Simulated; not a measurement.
# Cd2Se2S, r2SCAN: a self-consistent calculation at fixed positions

Program: an electronic-structure code (development build), plane waves with its own PAW datasets. The cell is a crystal's, with a point defect. It was generated, and needn't be a real material.

## Input

Lengths are in Å, energies in eV and positions fractional. Keys for the starting density, mixing and convergence are left out.

```yaml
crystal:
  lattice:
    - [2.263015, 3.933089, 0.003118]
    - [-2.274561, 3.939755, 0.014335]
    - [-0.018291, 0.016432, 7.369979]
  atoms:
    - { symbol: Cd, position: [0.352778, 0.319759, 0.995919] }
    - { symbol: Cd, position: [0.650356, 0.67138, 0.488901] }
    - { symbol: Se, position: [0.315657, 0.339161, 0.392184] }
    - { symbol: Se, position: [0.66528, 0.630452, 0.864247] }
    - { symbol: S, position: [0.073122, 0.944934, 0.244148] }
kpoints:
  mp_grid: { grid: [5, 5, 3], shift: [0.0, 0.0, 0.0] }
magnetization:
  spin_polarized: false
scf:
  occupations: { method: gaussian, width: 0.1869 }
  lower_state_search: "off"
hamiltonian:
  pseudopotentials: { kind: paw }
  xc: r2scan
basis:
  ecutwfc: 500
```

## Result

- Free energy: -28398.9212 eV per cell, -5679.7842 eV per atom (its zero depends on the PAW datasets)
- Energy extrapolated to zero smearing: -28398.8860 eV per cell
- Valence electrons: 78
- k-points at the start of the run: 38
- Spin: not polarised

Electrons near each atom are the smooth valence density's integral over a sphere (radii in Å: Cd 1.40, Se 1.40, S 1.32). The spheres may overlap, only waves up to 11 Å⁻¹ are summed, and the values aren't ionic charges.

| Atom | Electrons |
|---|---|
| Cd 1 | 18.52 |
| Cd 2 | 18.64 |
| Se 3 | 14.96 |
| Se 4 | 14.95 |
| S 5 | 5.10 |

Long-wave Fourier components of the smooth valence density, as its integral over the cell times exp(-iG·r), in electrons:

| h k l | d, Å | Re | Im |
|---|---|---|---|
| 0 0 1 | 7.370 | -1.51 | -4.11 |
| 1 1 0 | 3.936 | -21.0 | -2.44 |
| 0 1 0 | 3.936 | -25.7 | -0.51 |
| 1 0 0 | 3.926 | -26.5 | -2.07 |
| 0 0 2 | 3.685 | 27.5 | 26.7 |
| 0 1 1 | 3.482 | -10.1 | -17.4 |
| 1 1 1 | 3.479 | 15.8 | 9.62 |
| 1 0 -1 | 3.468 | 14.3 | -4.40 |
| 1 1 -1 | 3.466 | -10.5 | 12.2 |
| 0 1 -1 | 3.463 | 10.9 | -7.55 |
| 1 0 1 | 3.462 | -15.2 | -12.4 |
| 0 1 2 | 2.699 | -13.2 | -17.2 |
| 1 1 2 | 2.696 | -11.7 | -6.35 |
| 1 0 -2 | 2.690 | -16.0 | 8.31 |

This state isn't known to be the ground state.
